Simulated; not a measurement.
# In2Ce4Ge4, PBE: a self-consistent calculation at fixed positions

Program: an electronic-structure code (development build), plane waves with its own PAW datasets. The cell is strained, with displaced atoms. It was generated, and needn't be a real material.

## Input

Lengths are in Å, energies in eV and positions fractional. Keys for the starting density, mixing and convergence are left out.

```yaml
crystal:
  lattice:
    - [7.319104, -0.104128, 0.086677]
    - [-0.104128, 7.380093, -0.118034]
    - [0.050209, -0.068373, 4.310741]
  atoms:
    - { symbol: In, position: [0.954923, 0.980574, 0.944444] }
    - { symbol: In, position: [0.516868, 0.508943, 0.084378] }
    - { symbol: Ce, position: [0.213085, 0.688552, 0.513291] }
    - { symbol: Ce, position: [0.308499, 0.166186, 0.465353] }
    - { symbol: Ce, position: [0.874849, 0.34991, 0.419258] }
    - { symbol: Ce, position: [0.676529, 0.812148, 0.482622] }
    - { symbol: Ge, position: [0.415803, 0.905969, 0.992098] }
    - { symbol: Ge, position: [0.154893, 0.384172, 0.981801] }
    - { symbol: Ge, position: [0.589585, 0.089926, 0.984164] }
    - { symbol: Ge, position: [0.885663, 0.592858, 0.970497] }
kpoints:
  mp_grid: { grid: [3, 3, 4], shift: [0.0, 0.0, 0.5] }
magnetization:
  spin_polarized: false
scf:
  occupations: { method: fermi_dirac }
  lower_state_search: "off"
hamiltonian:
  pseudopotentials: { kind: paw }
  xc: pbe
basis:
  ecutwfc: 420
```

## Result

- Free energy: -54679.2475 eV per cell, -5467.9248 eV per atom (its zero depends on the PAW datasets)
- Energy extrapolated to zero smearing: -54678.8544 eV per cell
- Valence electrons: 130
- k-points at the start of the run: 18
- Spin: not polarised

Electrons near each atom are the smooth valence density's integral over a sphere (radii in Å: In 1.40, Ce 1.40, Ge 1.40). The spheres may overlap, only waves up to 11 Å⁻¹ are summed, and the values aren't ionic charges.

| Atom | Electrons |
|---|---|
| In 1 | 11.48 |
| In 2 | 11.57 |
| Ce 3 | 9.41 |
| Ce 4 | 9.42 |
| Ce 5 | 9.48 |
| Ce 6 | 9.48 |
| Ge 7 | 14.00 |
| Ge 8 | 13.20 |
| Ge 9 | 13.88 |
| Ge 10 | 13.24 |

Long-wave Fourier components of the smooth valence density, as its integral over the cell times exp(-iG·r), in electrons:

| h k l | d, Å | Re | Im |
|---|---|---|---|
| 0 1 0 | 7.375 | 0.36 | 2.67 |
| 1 0 0 | 7.316 | -4.21 | -0.36 |
| 1 -1 0 | 5.268 | -10.9 | 4.69 |
| 1 1 0 | 5.123 | -22.8 | -1.57 |
| 0 0 1 | 4.308 | 35.1 | -1.82 |
| 0 1 -1 | 3.772 | 5.68 | -8.54 |
| 1 0 1 | 3.750 | -3.28 | 10.9 |
| 0 2 0 | 3.688 | 18.0 | 2.79 |
| 1 0 -1 | 3.676 | -5.34 | -3.17 |
| 0 1 1 | 3.670 | -1.59 | 5.50 |
| 2 0 0 | 3.658 | 9.89 | 5.87 |
| 1 -1 1 | 3.400 | -4.06 | -1.90 |
| 1 -2 0 | 3.330 | -12.2 | 2.95 |
| 2 -1 0 | 3.314 | 16.0 | 1.25 |

This state isn't known to be the ground state.
